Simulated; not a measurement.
# Os8Tl4, PBE: a self-consistent calculation at fixed positions

Program: an electronic-structure code (development build), plane waves with its own PAW datasets. The cell is a known structure type with other elements put in, then strained and with its atoms displaced. It was generated, and needn't be a real material.

## Input

Lengths are in Å, energies in eV and positions fractional. Keys for the starting density, mixing and convergence are left out.

```yaml
crystal:
  lattice:
    - [5.513397, -0.086884, 0.030067]
    - [-2.831942, 4.77987, 0.016641]
    - [0.049402, 0.060095, 9.160427]
  atoms:
    - { symbol: Os, position: [0.844962, 0.664952, 0.258066] }
    - { symbol: Os, position: [0.212226, 0.904847, 0.755645] }
    - { symbol: Os, position: [0.304881, 0.121076, 0.266699] }
    - { symbol: Os, position: [0.119176, 0.358028, 0.715019] }
    - { symbol: Os, position: [0.838421, 0.185451, 0.246407] }
    - { symbol: Os, position: [0.65483, 0.849799, 0.754823] }
    - { symbol: Tl, position: [0.32221, 0.617896, 0.042284] }
    - { symbol: Tl, position: [0.693651, 0.360604, 0.553098] }
    - { symbol: Tl, position: [0.37595, 0.692394, 0.469447] }
    - { symbol: Tl, position: [0.724923, 0.306713, 0.92966] }
    - { symbol: Os, position: [0.038769, 0.959596, 0.972249] }
    - { symbol: Os, position: [0.031979, 0.945903, 0.506299] }
kpoints:
  mp_grid: { grid: [4, 4, 2], shift: [0.0, 0.0, 0.0] }
magnetization:
  spin_polarized: false
scf:
  occupations: { method: fermi_dirac }
  lower_state_search: "off"
hamiltonian:
  pseudopotentials: { kind: paw }
  xc: pbe
basis:
  ecutwfc: 420
```

## Result

- Free energy: -136839.0244 eV per cell, -11403.2520 eV per atom (its zero depends on the PAW datasets)
- Energy extrapolated to zero smearing: -136838.7880 eV per cell
- Valence electrons: 180
- k-points at the start of the run: 20
- Spin: not polarised

Electrons near each atom are the smooth valence density's integral over a sphere (radii in Å: Os 1.40, Tl 1.40). The spheres may overlap, only waves up to 11 Å⁻¹ are summed, and the values aren't ionic charges.

| Atom | Electrons |
|---|---|
| Os 1 | 14.72 |
| Os 2 | 15.05 |
| Os 3 | 14.73 |
| Os 4 | 14.75 |
| Os 5 | 14.54 |
| Os 6 | 14.74 |
| Tl 7 | 11.24 |
| Tl 8 | 11.34 |
| Tl 9 | 11.33 |
| Tl 10 | 11.33 |
| Os 11 | 14.79 |
| Os 12 | 14.83 |

Long-wave Fourier components of the smooth valence density, as its integral over the cell times exp(-iG·r), in electrons:

| h k l | d, Å | Re | Im |
|---|---|---|---|
| 0 0 1 | 9.159 | -5.17 | 6.54 |
| 1 -1 0 | 4.830 | 5.53 | -7.35 |
| 0 1 0 | 4.734 | 21.0 | 4.46 |
| 1 0 0 | 4.699 | 22.7 | -3.49 |
| 0 0 2 | 4.580 | -17.7 | 3.10 |
| 1 -1 1 | 4.278 | -16.5 | -0.15 |
| 1 -1 -1 | 4.267 | 10.9 | 7.15 |
| 0 1 1 | 4.229 | -6.27 | 1.87 |
| 1 0 1 | 4.208 | 10.9 | -0.68 |
| 0 1 -1 | 4.183 | 8.48 | -5.70 |
| 1 0 -1 | 4.153 | -6.60 | 1.73 |
| 1 -1 2 | 3.328 | 10.6 | -3.08 |
| 1 -1 -2 | 3.319 | -6.76 | -4.53 |
| 0 1 2 | 3.314 | -11.6 | 18.1 |

This state isn't known to be the ground state.
